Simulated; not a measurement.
# Fe2N2, PBEsol: a self-consistent calculation at fixed positions

Program: an electronic-structure code (development build), plane waves with its own PAW datasets. The cell is a known structure type with other elements put in, at an estimated volume. It was generated, and needn't be a real material.

## Input

Lengths are in Å, energies in eV and positions fractional. Keys for the starting density, mixing and convergence are left out.

```yaml
crystal:
  lattice:
    - [0.0, 4.20647, 4.20647]
    - [2.103235, 0.0, 2.103235]
    - [2.103235, 2.103235, 0.0]
  atoms:
    - { symbol: Fe, position: [0.0, 0.0, 0.0], spin: 2.43, spin_axis: [0.0, 0.0, 1.0] }
    - { symbol: "N", position: [0.25, 0.5, 0.5] }
    - { symbol: Fe, position: [0.5, 0.0, 0.0], spin: 2.43, spin_axis: [0.92026, 0.0, 0.39131] }
    - { symbol: "N", position: [0.75, 0.5, 0.5] }
kpoints:
  mp_grid: { grid: [4, 7, 7], shift: [0.0, 0.5, 0.5] }
magnetization:
  noncollinear: true
  spin_orbit: false
scf:
  occupations: { method: methfessel_paxton, width: 0.1243 }
hamiltonian:
  pseudopotentials: { kind: paw }
  xc: pbesol
basis:
  ecutwfc: 420
```

## Result

The moments were held by a constraint that the input above leaves out: spin_locking {"lock_directions": true}.

- Free energy: -9653.6792 eV per cell, -2413.4198 eV per atom (its zero depends on the PAW datasets)
- Energy extrapolated to zero smearing: -9653.6788 eV per cell
- Valence electrons: 42
- k-points at the start of the run: 60
- Spin: spinor wavefunctions
- Total spin moment of the cell: about (2.7, 0.0, 4.0) μB

Electrons near each atom are the smooth valence density's integral over a sphere (radii in Å: Fe 1.40, N 1.02). The spheres may overlap, only waves up to 11 Å⁻¹ are summed, and the values aren't ionic charges. The spin moments are the program's own, under a smooth weight round each atom that overlaps its neighbours', so an atom can show some of a neighbour's spin and they needn't add up to the total.

| Atom | Electrons | Spin moment (x, y, z), μB |
|---|---|---|
| Fe 1 | 15.95 | 0.02, 0.00, 2.58 |
| N 2 | 4.84 | 0.23, 0.00, 0.35 |
| Fe 3 | 15.95 | 2.37, 0.00, 1.03 |
| N 4 | 4.84 | 0.23, 0.00, 0.35 |

Long-wave Fourier components of the smooth valence density, as its integral over the cell times exp(-iG·r), in electrons:

| h k l | d, Å | Re | Im |
|---|---|---|---|
| 0 0 1 | 2.429 | 14.3 | 0.00 |
| 0 1 0 | 2.429 | 14.3 | 0.00 |
| 2 0 0 | 2.429 | 14.3 | 0.00 |
| 2 1 1 | 2.429 | 14.3 | 0.00 |
| 0 1 1 | 2.103 | 21.9 | 0.00 |
| 2 0 1 | 2.103 | 21.9 | 0.00 |
| 2 1 0 | 2.103 | 21.9 | 0.00 |
| 0 1 -1 | 1.487 | 13.7 | 0.00 |
| 2 0 -1 | 1.487 | 13.7 | 0.00 |
| 2 1 2 | 1.487 | 13.7 | 0.00 |
| 2 2 1 | 1.487 | 13.7 | 0.00 |
| 2 -1 0 | 1.487 | 13.7 | 0.00 |
| 4 1 1 | 1.487 | 13.7 | 0.00 |
| 0 1 2 | 1.268 | 7.82 | 0.00 |
